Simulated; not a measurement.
# Nb12Ir12Ge12, PBE: a self-consistent calculation at fixed positions

Program: an electronic-structure code (development build), plane waves with its own PAW datasets. The cell is a slab in vacuum. It was generated, and needn't be a real material.

## Input

Lengths are in Å, energies in eV and positions fractional. Keys for the starting density, mixing and convergence are left out.

```yaml
crystal:
  lattice:
    - [6.44376, 0.0, 0.0]
    - [-0.050184, -7.277316, 0.0]
    - [0.0, 0.0, 26.96279301]
  atoms:
    - { symbol: Nb, position: [0.944417, 0.676802, 0.32606817] }
    - { symbol: Nb, position: [0.894603, 0.65133, 0.44878311] }
    - { symbol: Nb, position: [0.929774, 0.636773, 0.59802432] }
    - { symbol: Nb, position: [0.546801, 0.155623, 0.38859992] }
    - { symbol: Nb, position: [0.499518, 0.117721, 0.53401031] }
    - { symbol: Nb, position: [0.489387, 0.115925, 0.68475076] }
    - { symbol: Nb, position: [0.460174, 0.805953, 0.31900104] }
    - { symbol: Nb, position: [0.474672, 0.776104, 0.46717284] }
    - { symbol: Nb, position: [0.437336, 0.770175, 0.60810987] }
    - { symbol: Nb, position: [0.981484, 0.325177, 0.38351431] }
    - { symbol: Nb, position: [0.965632, 0.292307, 0.53813729] }
    - { symbol: Nb, position: [0.991107, 0.227612, 0.67139494] }
    - { symbol: Ir, position: [0.356638, 0.420954, 0.31893088] }
    - { symbol: Ir, position: [0.351883, 0.414844, 0.45977116] }
    - { symbol: Ir, position: [0.275736, 0.409346, 0.59979978] }
    - { symbol: Ir, position: [0.127776, 0.94663, 0.39364048] }
    - { symbol: Ir, position: [0.097261, 0.86242, 0.52693653] }
    - { symbol: Ir, position: [0.122792, 0.87146, 0.67972423] }
    - { symbol: Ir, position: [0.832958, 0.051685, 0.31524924] }
    - { symbol: Ir, position: [0.828018, 0.01588, 0.45575053] }
    - { symbol: Ir, position: [0.841501, 0.013314, 0.60494742] }
    - { symbol: Ir, position: [0.641737, 0.520831, 0.39296545] }
    - { symbol: Ir, position: [0.613473, 0.527806, 0.52355031] }
    - { symbol: Ir, position: [0.597077, 0.51276, 0.67784021] }
    - { symbol: Ge, position: [0.777709, 0.349012, 0.31755054] }
    - { symbol: Ge, position: [0.720229, 0.377704, 0.463633] }
    - { symbol: Ge, position: [0.709399, 0.329506, 0.60193047] }
    - { symbol: Ge, position: [0.735539, 0.848187, 0.39014422] }
    - { symbol: Ge, position: [0.757281, 0.880685, 0.53694232] }
    - { symbol: Ge, position: [0.713881, 0.830594, 0.67331367] }
    - { symbol: Ge, position: [0.235951, 0.123795, 0.31993235] }
    - { symbol: Ge, position: [0.211273, 0.103962, 0.4617187] }
    - { symbol: Ge, position: [0.223296, 0.069808, 0.61045696] }
    - { symbol: Ge, position: [0.204417, 0.629395, 0.39718771] }
    - { symbol: Ge, position: [0.228506, 0.611264, 0.53413881] }
    - { symbol: Ge, position: [0.217735, 0.568913, 0.68148714] }
kpoints:
  mp_grid: { grid: [3, 3, 1], shift: [0.0, 0.0, 0.0] }
magnetization:
  spin_polarized: false
scf:
  occupations: { method: methfessel_paxton, width: 0.1302 }
  lower_state_search: "off"
hamiltonian:
  pseudopotentials: { kind: paw }
  xc: pbe
efield:
  axis: 3
  dipole_correction: true
  amplitude: 0.281
basis:
  ecutwfc: 420
```

## Result

- Free energy: -249378.4967 eV per cell, -6927.1805 eV per atom (its zero depends on the PAW datasets)
- Energy extrapolated to zero smearing: -249378.4986 eV per cell
- Valence electrons: 528
- k-points at the start of the run: 5
- Spin: not polarised

Electrons near each atom are the smooth valence density's integral over a sphere (radii in Å: Nb 1.40, Ir 1.40, Ge 1.40). The spheres may overlap, only waves up to 11 Å⁻¹ are summed, and the values aren't ionic charges.

| Atom | Electrons |
|---|---|
| Nb 1 | 11.38 |
| Nb 2 | 12.02 |
| Nb 3 | 11.45 |
| Nb 4 | 11.39 |
| Nb 5 | 11.37 |
| Nb 6 | 11.13 |
| Nb 7 | 11.11 |
| Nb 8 | 11.52 |
| Nb 9 | 11.41 |
| Nb 10 | 11.69 |
| Nb 11 | 11.43 |
| Nb 12 | 11.32 |
| Ir 13 | 15.92 |
| Ir 14 | 16.36 |
| Ir 15 | 16.24 |
| Ir 16 | 16.42 |
| Ir 17 | 16.71 |
| Ir 18 | 16.09 |
| Ir 19 | 16.15 |
| Ir 20 | 16.45 |
| Ir 21 | 16.62 |
| Ir 22 | 16.64 |
| Ir 23 | 16.66 |
| Ir 24 | 15.93 |
| Ge 25 | 13.83 |
| Ge 26 | 14.70 |
| Ge 27 | 13.60 |
| Ge 28 | 14.23 |
| Ge 29 | 14.42 |
| Ge 30 | 13.46 |
| Ge 31 | 13.41 |
| Ge 32 | 13.72 |
| Ge 33 | 13.67 |
| Ge 34 | 13.67 |
| Ge 35 | 14.44 |
| Ge 36 | 13.34 |

Long-wave Fourier components of the smooth valence density, as the integral over the cell of the density times exp(-iG·r), in electrons:

| h k l | d, Å | Re | Im |
|---|---|---|---|
| 0 0 1 | 26.963 | -382 | -7.66 |
| 0 0 2 | 13.481 | 84.9 | 8.04 |
| 0 0 3 | 8.988 | 101 | -3.32 |
| 0 1 0 | 7.277 | 0.47 | 7.42 |
| 0 1 1 | 7.026 | -13.1 | -6.72 |
| 0 1 -1 | 7.026 | 16.8 | -10.5 |
| 0 0 4 | 6.741 | -75.1 | 0.88 |
| 1 0 0 | 6.444 | 7.24 | 14.1 |
| 0 1 2 | 6.404 | 2.43 | 5.34 |
| 0 1 -2 | 6.404 | -14.3 | 14.3 |
| 1 0 1 | 6.267 | 5.28 | -15.1 |
| 1 0 -1 | 6.267 | -17.9 | -10.5 |
| 1 0 2 | 5.814 | -10.2 | 8.87 |
| 1 0 -2 | 5.814 | 14.6 | 8.64 |

This state isn't known to be the ground state.
